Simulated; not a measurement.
# InHMnCa, a composed functional: a self-consistent calculation at fixed positions

Program: an electronic-structure code (development build), plane waves with its own PAW datasets. The cell is a known structure type with other elements put in, then strained and with its atoms displaced. It was generated, and needn't be a real material.

## Input

Lengths are in Å, energies in eV and positions fractional. Keys for the starting density, mixing and convergence are left out.

```yaml
crystal:
  lattice:
    - [2.102679, 3.656214, -0.014379]
    - [-2.097072, 3.652976, -0.011442]
    - [-0.003396, -0.017238, 4.870381]
  atoms:
    - { symbol: In, position: [0.657849, 0.688692, 0.57814] }
    - { symbol: H, position: [0.669174, 0.672579, 0.933514] }
    - { symbol: Mn, position: [0.311017, 0.353118, 0.408934] }
    - { symbol: Ca, position: [0.99885, 0.004858, 0.025285] }
kpoints:
  mp_grid: { grid: [5, 5, 4], shift: [0.0, 0.0, 0.0] }
magnetization:
  spin_polarized: false
scf:
  occupations: { method: fermi_dirac, width: 0.0356 }
  lower_state_search: "off"
hamiltonian:
  pseudopotentials: { kind: paw }
  xc: { exchange: r2scan, correlation: pbe }
basis:
  ecutwfc: 500
```

## Result

- Free energy: -11349.2404 eV per cell, -2837.3101 eV per atom (its zero depends on the PAW datasets)
- Energy extrapolated to zero smearing: -11349.2304 eV per cell
- Valence electrons: 39
- k-points at the start of the run: 51
- Spin: not polarised

Electrons near each atom are the smooth valence density's integral over a sphere (radii in Å: In 1.40, H 0.66, Mn 1.40, Ca 1.40). The spheres may overlap, only waves up to 11 Å⁻¹ are summed, and the values aren't ionic charges.

| Atom | Electrons |
|---|---|
| In 1 | 11.79 |
| H 2 | 0.68 |
| Mn 3 | 14.36 |
| Ca 4 | 8.43 |

Long-wave Fourier components of the smooth valence density, as its integral over the cell times exp(-iG·r), in electrons:

| h k l | d, Å | Re | Im |
|---|---|---|---|
| 0 0 1 | 4.870 | -11.7 | -3.01 |
| 1 1 0 | 3.655 | -4.95 | 1.85 |
| 1 0 0 | 3.644 | -3.06 | -2.60 |
| 0 1 0 | 3.639 | -4.19 | -0.54 |
| 1 1 -1 | 2.933 | 5.37 | -2.54 |
| 1 0 -1 | 2.924 | 20.1 | 3.98 |
| 0 1 -1 | 2.918 | 20.6 | 0.20 |
| 1 1 1 | 2.913 | 20.9 | -2.85 |
| 0 1 1 | 2.912 | 4.80 | 2.27 |
| 1 0 1 | 2.911 | 3.54 | 2.31 |
| 0 0 2 | 2.435 | 12.0 | 2.15 |
| 2 1 0 | 2.109 | 17.3 | 0.99 |
| 1 2 0 | 2.106 | 17.2 | -2.23 |
| 1 -1 0 | 2.100 | 16.9 | 3.19 |

This state isn't known to be the ground state.
